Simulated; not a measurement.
# Li2S2O6F3, a composed functional: a self-consistent calculation at fixed positions

Program: an electronic-structure code (development build), plane waves with its own PAW datasets. The cell is a crystal's, with a point defect. It was generated, and needn't be a real material.

## Input

Lengths are in Å, energies in eV and positions fractional. Keys for the starting density, mixing and convergence are left out.

```yaml
crystal:
  lattice:
    - [4.336633, 3.902687, 0.039536]
    - [4.303545, -3.865605, -0.002279]
    - [-0.021726, -0.027328, -5.028831]
  atoms:
    - { symbol: Li, position: [0.242504, 0.798458, 0.020725] }
    - { symbol: Li, position: [0.810908, 0.229334, 0.016807] }
    - { symbol: S, position: [0.307634, 0.281771, 0.752309] }
    - { symbol: S, position: [0.711034, 0.725009, 0.269706] }
    - { symbol: O, position: [0.525914, 0.225317, 0.808093] }
    - { symbol: O, position: [0.772616, 0.461282, 0.213501] }
    - { symbol: O, position: [0.463066, 0.792854, 0.207506] }
    - { symbol: O, position: [0.180847, 0.547991, 0.764074] }
    - { symbol: F, position: [0.290836, 0.299241, 0.406792] }
    - { symbol: F, position: [0.736525, 0.727972, 0.605854] }
    - { symbol: O, position: [0.159434, 0.117121, 0.853261] }
    - { symbol: O, position: [0.901063, 0.844698, 0.1875] }
    - { symbol: F, position: [0.999254, 0.06818, 0.510332] }
kpoints:
  mp_grid: { grid: [3, 3, 4], shift: [0.5, 0.5, 0.0] }
magnetization:
  spin_polarized: false
scf:
  occupations: { method: fermi_dirac }
  lower_state_search: "off"
hamiltonian:
  pseudopotentials: { kind: paw }
  xc:
    exchange: { pbe: { weight: 1.0, kappa: 0.658, mu: 0.1392 } }
    correlation: pbe
basis:
  ecutwfc: 420
```

## Result

- Free energy: -7933.8066 eV per cell, -610.2928 eV per atom (its zero depends on the PAW datasets)
- Energy extrapolated to zero smearing: -7933.7307 eV per cell
- Valence electrons: 75
- k-points at the start of the run: 19
- Spin: not polarised

Electrons near each atom are the smooth valence density's integral over a sphere (radii in Å: Li 1.40, S 1.32, O 0.95, F 0.96). The spheres may overlap, only waves up to 11 Å⁻¹ are summed, and the values aren't ionic charges.

| Atom | Electrons |
|---|---|
| Li 1 | 4.25 |
| Li 2 | 3.68 |
| S 3 | 9.62 |
| S 4 | 9.07 |
| O 5 | 6.16 |
| O 6 | 5.82 |
| O 7 | 5.91 |
| O 8 | 5.66 |
| F 9 | 6.68 |
| F 10 | 6.69 |
| O 11 | 5.90 |
| O 12 | 5.91 |
| F 13 | 6.49 |

Long-wave Fourier components of the smooth valence density, as its integral over the cell times exp(-iG·r), in electrons:

| h k l | d, Å | Re | Im |
|---|---|---|---|
| 1 0 0 | 5.801 | 2.56 | -1.22 |
| 0 1 0 | 5.752 | 1.24 | -1.49 |
| 0 0 1 | 5.029 | -2.32 | -0.47 |
| 1 1 0 | 4.320 | -8.93 | -1.18 |
| 1 -1 0 | 3.884 | 20.1 | -1.79 |
| 1 0 -1 | 3.826 | -15.5 | -1.53 |
| 0 1 1 | 3.790 | 12.5 | 1.46 |
| 0 1 -1 | 3.782 | -12.5 | 0.65 |
| 1 0 1 | 3.774 | 9.40 | -0.77 |
| 1 1 -1 | 3.291 | 16.6 | 0.76 |
| 1 1 1 | 3.263 | -3.66 | -3.32 |
| 1 -1 -1 | 3.090 | -15.5 | -4.61 |
| 1 -1 1 | 3.058 | -14.2 | -4.49 |
| 2 0 0 | 2.900 | -10.4 | 2.01 |

This state isn't known to be the ground state.
